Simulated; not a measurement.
# Rh2LiIrO4, PBE: a self-consistent calculation at fixed positions

Program: an electronic-structure code (development build), plane waves with its own PAW datasets. The cell is a crystal's, with a point defect. It was generated, and needn't be a real material.

## Input

Lengths are in Å, energies in eV and positions fractional. Keys for the starting density, mixing and convergence are left out.

```yaml
crystal:
  lattice:
    - [4.467535, 2.570043, -0.012645]
    - [-1.470446, 2.537598, -0.018126]
    - [1.493504, 0.826143, 4.699776]
  atoms:
    - { symbol: Rh, position: [0.993087, 0.994569, 0.008686] }
    - { symbol: Rh, position: [0.512495, 0.49481, 0.989069] }
    - { symbol: Li, position: [0.992438, 0.510778, 0.512557] }
    - { symbol: Ir, position: [0.502954, 0.990839, 0.487271] }
    - { symbol: O, position: [0.244462, 0.496264, 0.750209] }
    - { symbol: O, position: [0.746734, 0.984096, 0.752693] }
    - { symbol: O, position: [0.264132, 0.966003, 0.241619] }
    - { symbol: O, position: [0.750477, 0.513213, 0.259076] }
kpoints:
  mp_grid: { grid: [4, 6, 4], shift: [0.0, 0.5, 0.5] }
magnetization:
  spin_polarized: false
scf:
  occupations: { method: fermi_dirac }
  lower_state_search: "off"
hamiltonian:
  pseudopotentials: { kind: paw }
  xc: pbe
basis:
  ecutwfc: 420
```

## Result

- Free energy: -27206.1101 eV per cell, -3400.7638 eV per atom (its zero depends on the PAW datasets)
- Energy extrapolated to zero smearing: -27206.0408 eV per cell
- Valence electrons: 78
- k-points at the start of the run: 48
- Spin: not polarised

Electrons near each atom are the smooth valence density's integral over a sphere (radii in Å: Rh 1.40, Li 1.40, Ir 1.40, O 0.95). The spheres may overlap, only waves up to 11 Å⁻¹ are summed, and the values aren't ionic charges.

| Atom | Electrons |
|---|---|
| Rh 1 | 16.78 |
| Rh 2 | 16.88 |
| Li 3 | 3.64 |
| Ir 4 | 16.58 |
| O 5 | 5.77 |
| O 6 | 5.79 |
| O 7 | 5.77 |
| O 8 | 5.85 |

Long-wave Fourier components of the smooth valence density, as its integral over the cell times exp(-iG·r), in electrons:

| h k l | d, Å | Re | Im |
|---|---|---|---|
| 1 0 0 | 4.849 | -11.5 | 2.07 |
| 0 0 1 | 4.704 | 12.0 | -0.67 |
| 1 0 1 | 4.152 | 10.4 | 0.86 |
| 0 1 0 | 2.933 | 7.88 | 2.34 |
| 1 0 -1 | 2.918 | 7.92 | 0.53 |
| 2 0 1 | 2.533 | 9.35 | -0.91 |
| 1 1 0 | 2.511 | 7.68 | 0.05 |
| 1 -1 0 | 2.508 | 7.63 | -0.33 |
| 0 1 -1 | 2.502 | -6.81 | 1.30 |
| 0 1 1 | 2.475 | -4.92 | -2.38 |
| 1 0 2 | 2.470 | -6.88 | -2.39 |
| 2 0 0 | 2.424 | 12.0 | -0.47 |
| 1 -1 1 | 2.406 | 12.0 | 0.51 |
| 1 1 1 | 2.384 | 11.8 | 0.41 |

This state isn't known to be the ground state.
